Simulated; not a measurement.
# K4P4Na2In2, PBE: a self-consistent calculation at fixed positions

Program: an electronic-structure code (development build), plane waves with its own PAW datasets. The cell is strained, with displaced atoms. It was generated, and needn't be a real material.

## Input

Lengths are in Å, energies in eV and positions fractional. Keys for the starting density, mixing and convergence are left out.

```yaml
crystal:
  lattice:
    - [0.072234, 0.077977, 6.766795]
    - [6.537415, 0.147599, 0.07247]
    - [3.39793, 7.35305, -3.259529]
  atoms:
    - { symbol: K, position: [0.833457, 0.42311, 0.64615] }
    - { symbol: K, position: [0.191418, 0.589181, 0.367454] }
    - { symbol: K, position: [0.686953, 0.054289, 0.347675] }
    - { symbol: K, position: [0.325082, 0.943947, 0.64156] }
    - { symbol: P, position: [0.593142, 0.619597, 0.187047] }
    - { symbol: P, position: [0.409415, 0.372484, 0.816137] }
    - { symbol: P, position: [0.894464, 0.818723, 0.7774] }
    - { symbol: P, position: [0.090686, 0.18546, 0.205386] }
    - { symbol: Na, position: [0.249943, 0.999743, 0.994331] }
    - { symbol: Na, position: [0.756802, 0.976361, 0.001476] }
    - { symbol: In, position: [0.751068, 0.497808, 0.995699] }
    - { symbol: In, position: [0.254936, 0.491441, 0.996712] }
kpoints:
  mp_grid: { grid: [3, 3, 3], shift: [0.0, 0.0, 0.5] }
magnetization:
  spin_polarized: false
scf:
  occupations: { method: fermi_dirac }
  lower_state_search: "off"
hamiltonian:
  pseudopotentials: { kind: paw }
  xc: pbe
basis:
  ecutwfc: 420
```

## Result

- Free energy: -23347.3563 eV per cell, -1945.6130 eV per atom (its zero depends on the PAW datasets)
- Energy extrapolated to zero smearing: -23347.3561 eV per cell
- Valence electrons: 100
- k-points at the start of the run: 14
- Spin: not polarised

Electrons near each atom are the smooth valence density's integral over a sphere (radii in Å: K 1.40, P 1.39, Na 1.40, In 1.40). The spheres may overlap, only waves up to 11 Å⁻¹ are summed, and the values aren't ionic charges.

| Atom | Electrons |
|---|---|
| K 1 | 7.85 |
| K 2 | 7.84 |
| K 3 | 7.86 |
| K 4 | 7.85 |
| P 5 | 4.42 |
| P 6 | 4.47 |
| P 7 | 4.38 |
| P 8 | 4.41 |
| Na 9 | 8.36 |
| Na 10 | 8.37 |
| In 11 | 11.54 |
| In 12 | 11.52 |

Long-wave Fourier components of the smooth valence density, as its integral over the cell times exp(-iG·r), in electrons:

| h k l | d, Å | Re | Im |
|---|---|---|---|
| 0 0 1 | 7.311 | 25.9 | 0.96 |
| 1 0 0 | 6.193 | 0.02 | 0.13 |
| 1 0 -1 | 6.087 | -1.75 | 0.21 |
| 0 1 1 | 6.066 | -8.14 | -1.69 |
| 0 1 0 | 5.867 | -7.22 | 0.85 |
| 1 1 0 | 4.748 | -0.97 | -0.15 |
| 1 -1 -1 | 4.650 | 0.31 | -0.05 |
| 1 1 1 | 4.074 | 7.83 | -2.03 |
| 1 0 1 | 3.998 | -0.72 | 1.14 |
| 0 1 2 | 3.993 | -5.38 | 0.16 |
| 1 -1 -2 | 3.953 | 9.86 | -0.61 |
| 1 0 -2 | 3.912 | -1.95 | -1.15 |
| 1 1 -1 | 3.897 | -9.28 | 1.34 |
| 1 -1 0 | 3.895 | -6.03 | 0.75 |

This state isn't known to be the ground state.
